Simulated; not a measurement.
# PdRb2Au6, a composed functional: a self-consistent calculation at fixed positions

Program: an electronic-structure code (development build), plane waves with its own PAW datasets. The cell is a known structure type with other elements put in, at an estimated volume. It was generated, and needn't be a real material.

## Input

Lengths are in Å, energies in eV and positions fractional. Keys for the starting density, mixing and convergence are left out.

```yaml
crystal:
  lattice:
    - [0.0, 4.483102, 4.483102]
    - [4.483102, 0.0, 4.483102]
    - [4.483102, 4.483102, 0.0]
  atoms:
    - { symbol: Pd, position: [0.0, 0.0, 0.0] }
    - { symbol: Rb, position: [0.25, 0.25, 0.25] }
    - { symbol: Rb, position: [0.75, 0.75, 0.75] }
    - { symbol: Au, position: [0.75, 0.25, 0.25] }
    - { symbol: Au, position: [0.25, 0.75, 0.25] }
    - { symbol: Au, position: [0.25, 0.75, 0.75] }
    - { symbol: Au, position: [0.75, 0.25, 0.75] }
    - { symbol: Au, position: [0.25, 0.25, 0.75] }
    - { symbol: Au, position: [0.75, 0.75, 0.25] }
kpoints:
  mp_grid: { grid: [4, 4, 4], shift: [0.0, 0.0, 0.0] }
magnetization:
  spin_polarized: false
scf:
  occupations: { method: methfessel_paxton, width: 0.0268 }
  lower_state_search: "off"
hamiltonian:
  pseudopotentials: { kind: paw }
  xc:
    exchange: { pbe: { weight: 1.0, kappa: 1.228, mu: 0.2051 } }
    correlation: pbe
basis:
  ecutwfc: 420
```

## Result

- Free energy: -92293.8947 eV per cell, -10254.8772 eV per atom (its zero depends on the PAW datasets)
- Energy extrapolated to zero smearing: -92293.8942 eV per cell
- Valence electrons: 150
- k-points at the start of the run: 8
- Spin: not polarised

Electrons near each atom are the smooth valence density's integral over a sphere (radii in Å: Pd 1.40, Rb 1.40, Au 1.40). The spheres may overlap, only waves up to 11 Å⁻¹ are summed, and the values aren't ionic charges.

| Atom | Electrons |
|---|---|
| Pd 1 | 19.15 |
| Rb 2 | 7.63 |
| Rb 3 | 7.63 |
| Au 4 | 18.04 |
| Au 5 | 18.04 |
| Au 6 | 18.04 |
| Au 7 | 18.04 |
| Au 8 | 18.04 |
| Au 9 | 18.04 |

Long-wave Fourier components of the smooth valence density, as its integral over the cell times exp(-iG·r), in electrons:

| h k l | d, Å | Re | Im |
|---|---|---|---|
| 0 0 1 | 5.177 | 15.4 | 0.00 |
| 0 1 0 | 5.177 | 15.4 | 0.00 |
| 1 0 0 | 5.177 | 15.4 | 0.00 |
| 1 1 1 | 5.177 | 15.4 | 0.00 |
| 0 1 1 | 4.483 | 32.6 | 0.00 |
| 1 0 1 | 4.483 | 32.6 | 0.00 |
| 1 1 0 | 4.483 | 32.6 | 0.00 |
| 0 1 -1 | 3.170 | -3.60 | 0.00 |
| 1 0 -1 | 3.170 | -3.60 | 0.00 |
| 1 1 2 | 3.170 | -3.60 | 0.00 |
| 1 2 1 | 3.170 | -3.60 | 0.00 |
| 1 -1 0 | 3.170 | -3.60 | 0.00 |
| 2 1 1 | 3.170 | -3.60 | 0.00 |
| 0 1 2 | 2.703 | 10.6 | 0.00 |

This state isn't known to be the ground state.
